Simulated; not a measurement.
# Mg2Na2As2, r2SCAN: a self-consistent calculation at fixed positions

Program: an electronic-structure code (development build), plane waves with its own PAW datasets. The cell is disordered. It was generated, and needn't be a real material.

## Input

Lengths are in Å, energies in eV and positions fractional. Keys for the starting density, mixing and convergence are left out.

```yaml
crystal:
  lattice:
    - [5.590411, 0.053771, -0.471625]
    - [-0.1309, 5.871583, -1.03377]
    - [-0.500268, 0.465485, 4.772373]
  atoms:
    - { symbol: Mg, position: [0.281517, 0.028576, 0.480406] }
    - { symbol: Mg, position: [0.772356, 0.854661, 0.669313] }
    - { symbol: Na, position: [0.384726, 0.710326, 0.978261] }
    - { symbol: Na, position: [0.045704, 0.269322, 0.950477] }
    - { symbol: As, position: [0.932136, 0.702699, 0.203779] }
    - { symbol: As, position: [0.59642, 0.407293, 0.557189] }
kpoints:
  mp_grid: { grid: [3, 3, 4], shift: [0.0, 0.5, 0.5] }
magnetization:
  spin_polarized: false
scf:
  occupations: { method: fermi_dirac, width: 0.0444 }
  lower_state_search: "off"
hamiltonian:
  pseudopotentials: { kind: paw }
  xc: r2scan
basis:
  ecutwfc: 500
```

## Result

- Free energy: -16559.5095 eV per cell, -2759.9182 eV per atom (its zero depends on the PAW datasets)
- Energy extrapolated to zero smearing: -16559.5066 eV per cell
- Valence electrons: 68
- k-points at the start of the run: 18
- Spin: not polarised

Electrons near each atom are the smooth valence density's integral over a sphere (radii in Å: Mg 1.40, Na 1.40, As 1.40). The spheres may overlap, only waves up to 11 Å⁻¹ are summed, and the values aren't ionic charges.

| Atom | Electrons |
|---|---|
| Mg 1 | 8.80 |
| Mg 2 | 8.85 |
| Na 3 | 8.30 |
| Na 4 | 8.27 |
| As 5 | 13.95 |
| As 6 | 13.82 |

Long-wave Fourier components of the smooth valence density, as the integral over the cell of the density times exp(-iG·r), in electrons:

| h k l | d, Å | Re | Im |
|---|---|---|---|
| 0 1 0 | 5.946 | -4.13 | 10.7 |
| 1 0 0 | 5.513 | 2.31 | 5.64 |
| 0 0 1 | 4.724 | -5.58 | 1.94 |
| 1 -1 0 | 4.067 | 10.6 | -13.1 |
| 1 1 0 | 4.019 | -1.14 | -3.72 |
| 1 0 -1 | 3.970 | 18.5 | 3.48 |
| 0 1 -1 | 3.842 | -13.0 | 5.16 |
| 0 1 1 | 3.570 | 3.92 | 9.85 |
| 1 1 -1 | 3.389 | -8.98 | -9.56 |
| 1 0 1 | 3.297 | 9.17 | -17.2 |
| 1 -1 -1 | 3.222 | 5.24 | 18.4 |
| 0 2 0 | 2.973 | -11.9 | 6.41 |
| 1 -1 1 | 2.959 | -20.7 | 28.4 |
| 1 1 1 | 2.813 | 1.27 | 2.42 |

This state isn't known to be the ground state.
